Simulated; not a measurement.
# TlS2Cr, a composed functional: a self-consistent calculation at fixed positions

Program: an electronic-structure code (development build), plane waves with its own PAW datasets. The cell matches entry 1530653 of the Crystallography Open Database, at 1.018 times its volume per atom.

## Input

Lengths are in Å, energies in eV and positions fractional. Keys for the starting density, mixing and convergence are left out.

```yaml
crystal:
  lattice:
    - [3.559076, 0.0, 0.0]
    - [-1.779538, 3.082252, 0.0]
    - [-1.779538, 1.027414, 7.350196]
  atoms:
    - { symbol: Tl, position: [0.1667, 0.8333, 0.5001] }
    - { symbol: S, position: [0.39, 0.61, 0.17] }
    - { symbol: Cr, position: [0.0, 0.0, 0.0] }
    - { symbol: S, position: [0.61, 0.39, 0.83] }
kpoints:
  mp_grid: { grid: [4, 4, 1], shift: [0, 0, 0] }
magnetization:
  spin_polarized: false
scf:
  occupations: { method: cold, width: 0.1413 }
hamiltonian:
  pseudopotentials: { kind: paw }
  xc: { exchange: pbesol, correlation: pbesol, exx: { coeff: 0.125 } }
basis:
  ecutwfc: 420
```

## Result

The hybrid ran on the mesh above. Its free energy and density were then corrected to a 6×6×3 mesh, by adding the change that a PBEsol run showed between the two meshes.

- Free energy: -16445.1587 eV per cell, -4111.2897 eV per atom (its zero depends on the PAW datasets)
- Valence electrons: 39
- k-points at the start of the run: 7
- Spin: not polarised

Electrons near each atom are the smooth valence density's integral over a sphere (radii in Å: Tl 1.40, S 1.32, Cr 1.40). The spheres may overlap, only waves up to 11 Å⁻¹ are summed, and the values aren't ionic charges.

| Atom | Electrons |
|---|---|
| Tl 1 | 11.17 |
| S 2 | 5.36 |
| Cr 3 | 13.47 |
| S 4 | 5.36 |

Long-wave Fourier components of the smooth valence density, as its integral over the cell times exp(-iG·r), in electrons:

| h k l | d, Å | Re | Im |
|---|---|---|---|
| 0 0 1 | 7.350 | 6.54 | 0.01 |
| 0 0 2 | 3.675 | 14.9 | -0.01 |
| 0 1 0 | 3.053 | 8.80 | 6.10 |
| 1 0 0 | 3.053 | 8.80 | -6.10 |
| 1 -1 -1 | 3.053 | 8.81 | 6.10 |
| 0 1 1 | 2.968 | 6.85 | -5.93 |
| 1 0 -1 | 2.968 | 6.85 | 5.93 |
| 1 -1 0 | 2.968 | 6.82 | -5.93 |
| 0 1 -1 | 2.690 | 1.67 | -5.30 |
| 1 0 1 | 2.690 | 1.67 | 5.30 |
| 1 -1 -2 | 2.690 | 1.71 | -5.30 |
| 0 1 2 | 2.526 | 14.4 | 4.88 |
| 1 0 -2 | 2.526 | 14.4 | -4.88 |
| 1 -1 1 | 2.526 | 14.4 | 4.88 |

This state isn't known to be the ground state.
